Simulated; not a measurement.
# Fe2O6Bi2, r2SCAN +U: a self-consistent calculation at fixed positions

Program: an electronic-structure code (development build), plane waves with its own PAW datasets. The cell matches entry 1531017 of the Crystallography Open Database, at 0.982 times its volume per atom.

## Input

Lengths are in Å, energies in eV and positions fractional. Keys for the starting density, mixing and convergence are left out.

```yaml
crystal:
  lattice:
    - [3.95535043, 3.92782909, 0.0]
    - [3.90050653, -3.92782909, 0.0]
    - [0.02742195, 0.02723311, 3.92773963]
  atoms:
    - { symbol: Fe, position: [0.0, 0.5, 0.5], spin: 4.0 }
    - { symbol: Fe, position: [0.5, 0.0, 0.5], spin: 4.0 }
    - { symbol: O, position: [0.25, 0.75, 0.5] }
    - { symbol: O, position: [0.75, 0.25, 0.5] }
    - { symbol: O, position: [0.25, 0.25, 0.5] }
    - { symbol: O, position: [0.75, 0.75, 0.5] }
    - { symbol: O, position: [0.0, 0.5, 0.0] }
    - { symbol: O, position: [0.5, 0.0, 0.0] }
    - { symbol: Bi, position: [0.0, 0.0, 0.0] }
    - { symbol: Bi, position: [0.5, 0.5, 0.0] }
kpoints:
  mp_grid: { grid: [3, 3, 5], shift: [0.5, 0.0, 0.5] }
magnetization:
  spin_polarized: true
scf:
  occupations: { method: gaussian, width: 0.0789 }
hamiltonian:
  pseudopotentials: { kind: paw }
  xc: r2scan
  hubbard:
    projectors: all-electron-ortho-atomic
    sites: [{ species: Fe, l: d, u_eff: 5.62 }]
basis:
  ecutwfc: 500
```

## Result

- Free energy: -37198.3481 eV per cell, -3719.8348 eV per atom (its zero depends on the PAW datasets)
- Energy extrapolated to zero smearing: -37198.3481 eV per cell
- Valence electrons: 98
- k-points at the start of the run: 23 (the crystal's symmetry wasn't imposed)
- Spin: collinear
- Total spin moment of the cell: about 0.0 μB

Electrons near each atom are the smooth valence density's integral over a sphere (radii in Å: Fe 1.40, O 0.95, Bi 1.40). The spheres may overlap, only waves up to 11 Å⁻¹ are summed, and the values aren't ionic charges. The spin moments are the program's own, from other spheres that don't overlap.

| Atom | Electrons | Spin moment, μB |
|---|---|---|
| Fe 1 | 16.15 | -4.04 |
| Fe 2 | 16.15 | 4.04 |
| O 3 | 5.72 | 0.00 |
| O 4 | 5.72 | 0.00 |
| O 5 | 5.72 | 0.00 |
| O 6 | 5.72 | 0.00 |
| O 7 | 5.72 | -0.14 |
| O 8 | 5.72 | 0.14 |
| Bi 9 | 12.31 | 0.00 |
| Bi 10 | 12.31 | 0.00 |

Long-wave Fourier components of the smooth valence density, as the integral over the cell of the density times exp(-iG·r), in electrons:

| h k l | d, Å | Re | Im |
|---|---|---|---|
| 0 0 1 | 3.928 | -16.0 | 0.00 |
| 1 1 0 | 3.928 | -16.0 | 0.00 |
| 1 -1 0 | 3.928 | -16.0 | 0.00 |
| 1 1 1 | 2.787 | 27.0 | 0.00 |
| 1 -1 1 | 2.787 | 27.0 | 0.00 |
| 2 0 0 | 2.787 | 27.0 | 0.00 |
| 1 1 -1 | 2.768 | 26.9 | 0.00 |
| 0 2 0 | 2.768 | 26.9 | 0.00 |
| 1 -1 -1 | 2.768 | 26.9 | 0.00 |
| 2 0 1 | 2.284 | 14.1 | 0.00 |
| 0 2 -1 | 2.263 | 13.8 | 0.00 |
| 2 0 -1 | 2.263 | 13.8 | 0.00 |
| 0 2 1 | 2.263 | 13.8 | 0.00 |
| 0 0 2 | 1.964 | 42.8 | 0.00 |

This state isn't known to be the ground state.
